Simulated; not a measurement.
# Cl8Ni4, r2SCAN: a self-consistent calculation at fixed positions

Program: an electronic-structure code (development build), plane waves with its own PAW datasets. The cell is a known structure type with other elements put in, at an estimated volume. It was generated, and needn't be a real material.

## Input

Lengths are in Å, energies in eV and positions fractional. Keys for the starting density, mixing and convergence are left out.

```yaml
crystal:
  lattice:
    - [7.32917319, 0.0, 0.0]
    - [0.0, 8.65901409, 0.0]
    - [0.0, 0.0, 4.16633307]
  atoms:
    - { symbol: Cl, position: [0.022, 0.845, 0.25] }
    - { symbol: Cl, position: [0.978, 0.155, 0.75] }
    - { symbol: Cl, position: [0.522, 0.655, 0.25] }
    - { symbol: Cl, position: [0.478, 0.345, 0.75] }
    - { symbol: Cl, position: [0.644, 0.075, 0.25] }
    - { symbol: Cl, position: [0.356, 0.925, 0.75] }
    - { symbol: Cl, position: [0.144, 0.425, 0.25] }
    - { symbol: Cl, position: [0.856, 0.575, 0.75] }
    - { symbol: Ni, position: [0.231, 0.074, 0.25] }
    - { symbol: Ni, position: [0.769, 0.926, 0.75] }
    - { symbol: Ni, position: [0.731, 0.426, 0.25] }
    - { symbol: Ni, position: [0.269, 0.574, 0.75] }
kpoints:
  mp_grid: { grid: [3, 2, 4], shift: [0.5, 0.5, 0.0] }
magnetization:
  spin_polarized: false
scf:
  occupations: { method: cold, width: 0.0369 }
  lower_state_search: "off"
hamiltonian:
  pseudopotentials: { kind: paw }
  xc: r2scan
basis:
  ecutwfc: 500
```

## Result

- Free energy: -32048.7880 eV per cell, -2670.7323 eV per atom (its zero depends on the PAW datasets)
- Energy extrapolated to zero smearing: -32048.7879 eV per cell
- Valence electrons: 128
- k-points at the start of the run: 6
- Spin: not polarised

Electrons near each atom are the smooth valence density's integral over a sphere (radii in Å: Cl 1.28, Ni 1.38). The spheres may overlap, only waves up to 11 Å⁻¹ are summed, and the values aren't ionic charges.

| Atom | Electrons |
|---|---|
| Cl 1 | 6.10 |
| Cl 2 | 6.10 |
| Cl 3 | 6.10 |
| Cl 4 | 6.10 |
| Cl 5 | 6.10 |
| Cl 6 | 6.10 |
| Cl 7 | 6.10 |
| Cl 8 | 6.10 |
| Ni 9 | 16.76 |
| Ni 10 | 16.76 |
| Ni 11 | 16.76 |
| Ni 12 | 16.76 |

Long-wave Fourier components of the smooth valence density, as its integral over the cell times exp(-iG·r), in electrons:

| h k l | d, Å | Re | Im |
|---|---|---|---|
| 1 1 0 | 5.594 | 7.13 | 0.00 |
| 1 -1 0 | 5.594 | 7.13 | 0.00 |
| 0 2 0 | 4.330 | 41.3 | 0.00 |
| 0 1 1 | 3.754 | -19.5 | 0.00 |
| 0 1 -1 | 3.754 | 19.5 | 0.00 |
| 1 2 0 | 3.728 | -32.9 | 0.00 |
| 1 -2 0 | 3.728 | 32.9 | 0.00 |
| 2 0 0 | 3.665 | -43.8 | 0.00 |
| 2 1 0 | 3.375 | -9.41 | 0.00 |
| 2 -1 0 | 3.375 | 9.41 | 0.00 |
| 1 1 1 | 3.341 | -40.0 | 0.00 |
| 1 1 -1 | 3.341 | 40.0 | 0.00 |
| 1 -1 1 | 3.341 | -40.0 | 0.00 |
| 1 -1 -1 | 3.341 | 40.0 | 0.00 |

This state isn't known to be the ground state.
